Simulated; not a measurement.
# SClBi2O4, PBE with spin-orbit coupling: a self-consistent calculation at fixed positions

Program: an electronic-structure code (development build), plane waves with its own PAW datasets. The cell is a known structure type with other elements put in, at an estimated volume. It was generated, and needn't be a real material.

## Input

Lengths are in Å, energies in eV and positions fractional. Keys for the starting density, mixing and convergence are left out.

```yaml
crystal:
  lattice:
    - [3.789982, 0.0, 0.0]
    - [0.0, 3.789982, 0.0]
    - [0.0, 0.0, 8.949478]
  atoms:
    - { symbol: S, position: [0.0, 0.0, 0.0] }
    - { symbol: Cl, position: [0.0, 0.0, 0.5] }
    - { symbol: Bi, position: [0.5, 0.5, 0.7277] }
    - { symbol: Bi, position: [0.5, 0.5, 0.2723] }
    - { symbol: O, position: [0.5, 0.0, 0.85] }
    - { symbol: O, position: [0.0, 0.5, 0.85] }
    - { symbol: O, position: [0.5, 0.0, 0.15] }
    - { symbol: O, position: [0.0, 0.5, 0.15] }
kpoints:
  mp_grid: { grid: [5, 5, 2], shift: [0.0, 0.0, 0.0] }
magnetization:
  noncollinear: true
  spin_orbit: true
scf:
  occupations: { method: fermi_dirac }
hamiltonian:
  pseudopotentials: { kind: paw_fr }
  xc: pbe
basis:
  ecutwfc: 420
```

## Result

- Free energy: -29121.2256 eV per cell, -3640.1532 eV per atom (its zero depends on the PAW datasets)
- Energy extrapolated to zero smearing: -29121.1770 eV per cell
- Valence electrons: 67
- k-points at the start of the run: 12
- Spin: spinor wavefunctions, with every site's spin moment under 0.01 μB

Electrons near each atom are the smooth valence density's integral over a sphere (radii in Å: S 1.32, Cl 1.28, Bi 1.40, O 0.95). The spheres may overlap, only waves up to 11 Å⁻¹ are summed, and the values aren't ionic charges.

| Atom | Electrons |
|---|---|
| S 1 | 4.72 |
| Cl 2 | 6.19 |
| Bi 3 | 12.86 |
| Bi 4 | 12.86 |
| O 5 | 5.58 |
| O 6 | 5.58 |
| O 7 | 5.58 |
| O 8 | 5.58 |

Long-wave Fourier components of the smooth valence density, as its integral over the cell times exp(-iG·r), in electrons:

| h k l | d, Å | Re | Im |
|---|---|---|---|
| 0 0 1 | 8.950 | 8.69 | 0.00 |
| 0 0 2 | 4.475 | -18.0 | 0.00 |
| 0 1 0 | 3.790 | -11.3 | 0.00 |
| 1 0 0 | 3.790 | -11.3 | 0.00 |
| 0 1 1 | 3.490 | 1.37 | 0.00 |
| 0 1 -1 | 3.490 | 1.37 | 0.00 |
| 1 0 1 | 3.490 | 1.37 | 0.00 |
| 1 0 -1 | 3.490 | 1.37 | 0.00 |
| 0 0 3 | 2.983 | -11.5 | 0.00 |
| 0 1 2 | 2.892 | 20.1 | 0.00 |
| 0 1 -2 | 2.892 | 20.1 | 0.00 |
| 1 0 2 | 2.892 | 20.1 | 0.00 |
| 1 0 -2 | 2.892 | 20.1 | 0.00 |
| 1 1 0 | 2.680 | 2.27 | 0.00 |

This state isn't known to be the ground state.
